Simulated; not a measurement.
# Sn4Ni4La2, a composed functional: a self-consistent calculation at fixed positions

Program: an electronic-structure code (development build), plane waves with its own PAW datasets. The cell is a known structure type with other elements put in, at an estimated volume. It was generated, and needn't be a real material.

## Input

Lengths are in Å, energies in eV and positions fractional. Keys for the starting density, mixing and convergence are left out.

```yaml
crystal:
  lattice:
    - [4.440441, 0.0, 0.0]
    - [0.0, 4.440441, 0.0]
    - [0.0, 0.0, 10.453537]
  atoms:
    - { symbol: Sn, position: [0.0, 0.5, 0.8785] }
    - { symbol: Sn, position: [0.5, 0.0, 0.1215] }
    - { symbol: Ni, position: [0.0, 0.5, 0.6303] }
    - { symbol: Ni, position: [0.5, 0.0, 0.3697] }
    - { symbol: La, position: [0.0, 0.5, 0.239] }
    - { symbol: La, position: [0.5, 0.0, 0.761] }
    - { symbol: Sn, position: [0.0, 0.0, 0.5] }
    - { symbol: Sn, position: [0.5, 0.5, 0.5] }
    - { symbol: Ni, position: [0.0, 0.0, 0.0] }
    - { symbol: Ni, position: [0.5, 0.5, 0.0] }
kpoints:
  mp_grid: { grid: [3, 3, 1], shift: [0, 0, 0] }
magnetization:
  spin_polarized: false
scf:
  occupations: { method: fermi_dirac }
hamiltonian:
  pseudopotentials: { kind: paw }
  xc:
    exchange: hjs_pbesol
    correlation: pbesol
    exx: { coeff: 0.247, omega: 0.214 }
basis:
  ecutwfc: 420
```

## Result

The hybrid ran on the mesh above. Its free energy and density were then corrected to a 4×4×2 mesh, by adding the change that a PBEsol run showed between the two meshes.

- Free energy: -59530.9469 eV per cell, -5953.0947 eV per atom (its zero depends on the PAW datasets)
- Valence electrons: 150
- k-points at the start of the run: 3
- Spin: not polarised

Electrons near each atom are the smooth valence density's integral over a sphere (radii in Å: Sn 1.40, Ni 1.38, La 1.40). The spheres may overlap, only waves up to 11 Å⁻¹ are summed, and the values aren't ionic charges.

| Atom | Electrons |
|---|---|
| Sn 1 | 12.48 |
| Sn 2 | 12.48 |
| Ni 3 | 17.79 |
| Ni 4 | 17.79 |
| La 5 | 8.09 |
| La 6 | 8.09 |
| Sn 7 | 12.39 |
| Sn 8 | 12.39 |
| Ni 9 | 17.73 |
| Ni 10 | 17.73 |

Long-wave Fourier components of the smooth valence density, as its integral over the cell times exp(-iG·r), in electrons:

| h k l | d, Å | Re | Im |
|---|---|---|---|
| 0 0 1 | 10.454 | 5.17 | 0.00 |
| 0 0 2 | 5.227 | 39.4 | 0.00 |
| 0 1 1 | 4.087 | 0.00 | -24.7 |
| 0 1 -1 | 4.087 | 0.00 | 24.7 |
| 1 0 1 | 4.087 | 0.00 | 24.7 |
| 1 0 -1 | 4.087 | 0.00 | -24.7 |
| 0 0 3 | 3.485 | 19.4 | 0.00 |
| 0 1 2 | 3.384 | 0.00 | 12.2 |
| 0 1 -2 | 3.384 | 0.00 | -12.2 |
| 1 0 2 | 3.384 | 0.00 | -12.2 |
| 1 0 -2 | 3.384 | 0.00 | 12.2 |
| 1 1 0 | 3.140 | -8.33 | 0.00 |
| 1 -1 0 | 3.140 | -8.33 | 0.00 |
| 1 1 1 | 3.007 | 17.4 | 0.00 |

This state isn't known to be the ground state.
